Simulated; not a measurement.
# S4Fe2K2, r2SCAN +U: a self-consistent calculation at fixed positions

Program: an electronic-structure code (development build), plane waves with its own PAW datasets. The cell is strained, with displaced atoms. It was generated, and needn't be a real material.

## Input

Lengths are in Å, energies in eV and positions fractional. Keys for the starting density, mixing and convergence are left out.

```yaml
crystal:
  lattice:
    - [3.66359, 5.60967, -0.080306]
    - [3.540817, -5.532936, 0.045345]
    - [2.13649, 0.078065, -5.135411]
  atoms:
    - { symbol: S, position: [0.3079, 0.084628, 0.902675] }
    - { symbol: S, position: [0.916164, 0.693602, 0.597002] }
    - { symbol: S, position: [0.694554, 0.916245, 0.103323] }
    - { symbol: S, position: [0.089233, 0.310606, 0.389707] }
    - { symbol: Fe, position: [0.993894, 0.011836, 0.750943] }
    - { symbol: Fe, position: [0.005795, 0.992415, 0.245902] }
    - { symbol: K, position: [0.350681, 0.637557, 0.750075] }
    - { symbol: K, position: [0.644882, 0.361662, 0.260515] }
kpoints:
  mp_grid: { grid: [3, 3, 4], shift: [0.0, 0.5, 0.5] }
magnetization:
  spin_polarized: false
scf:
  occupations: { method: fermi_dirac, width: 0.0756 }
  lower_state_search: "off"
hamiltonian:
  pseudopotentials: { kind: paw }
  xc: r2scan
  hubbard:
    projectors: all-electron-ortho-atomic
    sites: [{ species: Fe, l: d, u_eff: 2.67 }]
basis:
  ecutwfc: 500
```

## Result

- Free energy: -15679.8901 eV per cell, -1959.9863 eV per atom (its zero depends on the PAW datasets)
- Energy extrapolated to zero smearing: -15679.8436 eV per cell
- Valence electrons: 74
- k-points at the start of the run: 18
- Spin: not polarised

Electrons near each atom are the smooth valence density's integral over a sphere (radii in Å: S 1.32, Fe 1.40, K 1.40). The spheres may overlap, only waves up to 11 Å⁻¹ are summed, and the values aren't ionic charges.

| Atom | Electrons |
|---|---|
| S 1 | 5.32 |
| S 2 | 5.31 |
| S 3 | 5.33 |
| S 4 | 5.32 |
| Fe 5 | 15.76 |
| Fe 6 | 15.86 |
| K 7 | 7.80 |
| K 8 | 7.80 |

Eigenvalues of the Hubbard occupation matrices (for one spin):

- Fe 5 3d: 0.29 0.53 0.60 0.95 0.99
- Fe 6 3d: 0.32 0.52 0.58 0.95 0.99

Long-wave Fourier components of the smooth valence density, as the integral over the cell of the density times exp(-iG·r), in electrons:

| h k l | d, Å | Re | Im |
|---|---|---|---|
| 1 0 0 | 5.731 | 24.8 | -0.21 |
| 0 1 0 | 5.674 | 24.0 | -0.38 |
| 1 -1 0 | 5.569 | 28.6 | 0.35 |
| 0 0 1 | 5.124 | 0.07 | -0.43 |
| 1 0 1 | 4.718 | 4.03 | -0.51 |
| 0 1 1 | 4.608 | -1.64 | 0.05 |
| 1 -1 1 | 3.813 | -5.13 | 0.21 |
| 1 -1 -1 | 3.730 | 6.10 | 0.73 |
| 1 1 1 | 3.467 | -0.06 | 0.09 |
| 1 1 0 | 3.319 | 25.5 | 0.08 |
| 0 1 -1 | 3.311 | 15.2 | 0.08 |
| 1 0 -1 | 3.295 | -14.5 | -0.34 |
| 2 -1 0 | 3.256 | 31.2 | 0.61 |
| 1 -2 0 | 3.225 | 30.7 | 0.67 |

A later search on this cell and these settings reached a state 12 meV per atom lower, so the state above isn't the ground state. Spin polarisation was switched off, and a magnetic state may lie much lower.
